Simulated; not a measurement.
# BO4GeLiAs2La2, a composed functional: a self-consistent calculation at fixed positions

Program: an electronic-structure code (development build), plane waves with its own PAW datasets. The cell is a stack of two films. It was generated, and needn't be a real material.

## Input

Lengths are in Å, energies in eV and positions fractional. Keys for the starting density, mixing and convergence are left out.

```yaml
crystal:
  lattice:
    - [4.497073, -0.052055, -0.028366]
    - [2.202154, 3.852104, -0.023598]
    - [-0.07079, -0.026368, 11.304374]
  atoms:
    - { symbol: B, position: [0.455847, 0.240741, 0.191501] }
    - { symbol: O, position: [0.609515, 0.270834, 0.068766] }
    - { symbol: O, position: [0.378512, 0.970267, 0.172408] }
    - { symbol: O, position: [0.153065, 0.526782, 0.223699] }
    - { symbol: O, position: [0.704192, 0.17153, 0.294144] }
    - { symbol: Ge, position: [0.134787, 0.873494, 0.281938] }
    - { symbol: Li, position: [0.797649, 0.57056, 0.096069] }
    - { symbol: As, position: [0.725637, 0.133374, 0.594062] }
    - { symbol: As, position: [0.041089, 0.475179, 0.888114] }
    - { symbol: La, position: [0.053802, 0.472585, 0.441106] }
    - { symbol: La, position: [0.385132, 0.809673, 0.740232] }
kpoints:
  mp_grid: { grid: [5, 5, 2], shift: [0.0, 0.0, 0.5] }
magnetization:
  spin_polarized: false
scf:
  occupations: { method: fermi_dirac }
  lower_state_search: "off"
hamiltonian:
  pseudopotentials: { kind: paw }
  xc:
    exchange: { pbe: { weight: 1.0, kappa: 1.133, mu: 0.2365 } }
    correlation: lda
basis:
  ecutwfc: 420
```

## Result

- Free energy: -29515.0219 eV per cell, -2683.1838 eV per atom (its zero depends on the PAW datasets)
- Energy extrapolated to zero smearing: -29514.9097 eV per cell
- Valence electrons: 96
- k-points at the start of the run: 25
- Spin: not polarised

Electrons near each atom are the smooth valence density's integral over a sphere (radii in Å: B 1.15, O 0.95, Ge 1.40, Li 1.40, As 1.40, La 1.40). The spheres may overlap, only waves up to 11 Å⁻¹ are summed, and the values aren't ionic charges.

| Atom | Electrons |
|---|---|
| B 1 | 5.12 |
| O 2 | 5.61 |
| O 3 | 5.92 |
| O 4 | 6.15 |
| O 5 | 5.91 |
| Ge 6 | 14.94 |
| Li 7 | 3.20 |
| As 8 | 14.24 |
| As 9 | 13.88 |
| La 10 | 8.25 |
| La 11 | 8.22 |

Long-wave Fourier components of the smooth valence density, as its integral over the cell times exp(-iG·r), in electrons:

| h k l | d, Å | Re | Im |
|---|---|---|---|
| 0 0 1 | 11.304 | -2.75 | -12.7 |
| 0 0 2 | 5.652 | -16.2 | -1.75 |
| 1 0 0 | 3.930 | 10.6 | -3.26 |
| 0 1 0 | 3.877 | 0.52 | -6.98 |
| 1 1 0 | 3.850 | 3.42 | 12.8 |
| 0 0 3 | 3.768 | -3.02 | 21.5 |
| 1 0 -1 | 3.722 | 9.26 | -5.10 |
| 1 0 1 | 3.702 | -10.4 | -9.36 |
| 0 1 -1 | 3.673 | -15.3 | 9.04 |
| 0 1 1 | 3.662 | -10.4 | -4.81 |
| 1 1 -1 | 3.659 | -17.8 | 2.34 |
| 1 1 1 | 3.630 | -7.54 | -15.6 |
| 1 0 -2 | 3.240 | -12.8 | -5.03 |
| 1 0 2 | 3.214 | 14.3 | 38.8 |

This state isn't known to be the ground state.
